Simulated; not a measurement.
# LiCoP2, PBE: a self-consistent calculation at fixed positions

Program: an electronic-structure code (development build), plane waves with its own PAW datasets. The cell is a known structure type with other elements put in, at an estimated volume. It was generated, and needn't be a real material.

## Input

Lengths are in Å, energies in eV and positions fractional. Keys for the starting density, mixing and convergence are left out.

```yaml
crystal:
  lattice:
    - [1.615727, 2.798518, 0.0]
    - [-1.615727, 2.798518, 0.0]
    - [0.0, -1.865678, 5.375781]
  atoms:
    - { symbol: Li, position: [0.5, 0.5, 0.5] }
    - { symbol: Co, position: [0.0, 0.0, 0.0] }
    - { symbol: P, position: [0.2592, 0.2592, 0.7776] }
    - { symbol: P, position: [0.7408, 0.7408, 0.2224] }
kpoints:
  mp_grid: { grid: [6, 6, 4], shift: [0.5, 0.5, 0.5] }
magnetization:
  spin_polarized: false
scf:
  occupations: { method: methfessel_paxton, width: 0.0228 }
  lower_state_search: "off"
hamiltonian:
  pseudopotentials: { kind: paw }
  xc: pbe
basis:
  ecutwfc: 420
```

## Result

- Free energy: -6842.8837 eV per cell, -1710.7209 eV per atom (its zero depends on the PAW datasets)
- Energy extrapolated to zero smearing: -6842.8837 eV per cell
- Valence electrons: 30
- k-points at the start of the run: 42
- Spin: not polarised

Electrons near each atom are the smooth valence density's integral over a sphere (radii in Å: Li 1.40, Co 1.39, P 1.39). The spheres may overlap, only waves up to 11 Å⁻¹ are summed, and the values aren't ionic charges.

| Atom | Electrons |
|---|---|
| Li 1 | 3.35 |
| Co 2 | 17.70 |
| P 3 | 4.84 |
| P 4 | 4.84 |

Long-wave Fourier components of the smooth valence density, as its integral over the cell times exp(-iG·r), in electrons:

| h k l | d, Å | Re | Im |
|---|---|---|---|
| 0 0 1 | 5.376 | 14.1 | 0.00 |
| 1 0 0 | 2.757 | 10.2 | 0.00 |
| 0 1 0 | 2.757 | 10.2 | 0.00 |
| 1 1 -1 | 2.757 | 10.2 | 0.00 |
| 0 0 2 | 2.688 | 11.2 | 0.00 |
| 1 0 -1 | 2.644 | 10.9 | 0.00 |
| 1 1 0 | 2.644 | 10.9 | 0.00 |
| 0 1 -1 | 2.644 | 10.9 | 0.00 |
| 1 0 1 | 2.299 | 13.7 | 0.00 |
| 0 1 1 | 2.299 | 13.7 | 0.00 |
| 1 1 -2 | 2.299 | 13.7 | 0.00 |
| 1 0 -2 | 2.114 | 8.22 | 0.00 |
| 0 1 -2 | 2.114 | 8.22 | 0.00 |
| 1 1 1 | 2.114 | 8.21 | 0.00 |

This state isn't known to be the ground state.
